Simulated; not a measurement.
# As2Se6, revPBE: a self-consistent calculation at fixed positions

Program: an electronic-structure code (development build), plane waves with its own PAW datasets. The cell is a known structure type with other elements put in, then strained and with its atoms displaced. It was generated, and needn't be a real material.

## Input

Lengths are in Å, energies in eV and positions fractional. Keys for the starting density, mixing and convergence are left out.

```yaml
crystal:
  lattice:
    - [2.853512, -2.305305, -5.2211]
    - [0.011687, 3.556228, -5.147818]
    - [4.411014, 5.752395, -0.016043]
  atoms:
    - { symbol: As, position: [0.219773, 0.591643, 0.596779] }
    - { symbol: As, position: [0.794928, 0.379885, 0.393849] }
    - { symbol: Se, position: [0.437331, 0.823688, 0.264995] }
    - { symbol: Se, position: [0.748586, 0.200728, 0.234926] }
    - { symbol: Se, position: [0.027633, 0.486704, 0.229793] }
    - { symbol: Se, position: [0.576706, 0.14364, 0.800325] }
    - { symbol: Se, position: [0.257316, 0.848827, 0.766272] }
    - { symbol: Se, position: [0.909881, 0.497878, 0.773622] }
kpoints:
  mp_grid: { grid: [4, 4, 3], shift: [0.5, 0.0, 0.5] }
magnetization:
  spin_polarized: false
scf:
  occupations: { method: fermi_dirac }
  lower_state_search: "off"
hamiltonian:
  pseudopotentials: { kind: paw }
  xc: revpbe
basis:
  ecutwfc: 420
```

## Result

- Free energy: -42556.1944 eV per cell, -5319.5243 eV per atom (its zero depends on the PAW datasets)
- Energy extrapolated to zero smearing: -42556.0393 eV per cell
- Valence electrons: 126
- k-points at the start of the run: 24
- Spin: not polarised

Electrons near each atom are the smooth valence density's integral over a sphere (radii in Å: As 1.40, Se 1.40). The spheres may overlap, only waves up to 11 Å⁻¹ are summed, and the values aren't ionic charges.

| Atom | Electrons |
|---|---|
| As 1 | 13.94 |
| As 2 | 14.85 |
| Se 3 | 14.83 |
| Se 4 | 15.21 |
| Se 5 | 15.10 |
| Se 6 | 14.83 |
| Se 7 | 14.71 |
| Se 8 | 14.70 |

Long-wave Fourier components of the smooth valence density, as its integral over the cell times exp(-iG·r), in electrons:

| h k l | d, Å | Re | Im |
|---|---|---|---|
| 0 0 1 | 6.188 | -11.5 | -1.33 |
| 1 0 0 | 5.400 | 5.48 | 5.92 |
| 0 1 1 | 5.318 | 3.56 | 1.82 |
| 1 1 0 | 5.171 | 5.71 | -10.3 |
| 1 0 -1 | 4.808 | -24.5 | 5.90 |
| 0 1 0 | 4.718 | -19.9 | -3.43 |
| 1 1 1 | 4.714 | -28.2 | 0.91 |
| 1 0 1 | 3.591 | 14.9 | 1.33 |
| 0 1 2 | 3.580 | 8.52 | 6.66 |
| 1 1 -1 | 3.491 | 7.42 | 4.93 |
| 1 -1 -1 | 3.256 | -16.7 | -7.82 |
| 2 1 0 | 3.187 | -13.0 | -5.36 |
| 1 2 1 | 3.127 | -5.99 | 6.38 |
| 1 0 -2 | 3.094 | 19.2 | 1.65 |

This state isn't known to be the ground state.
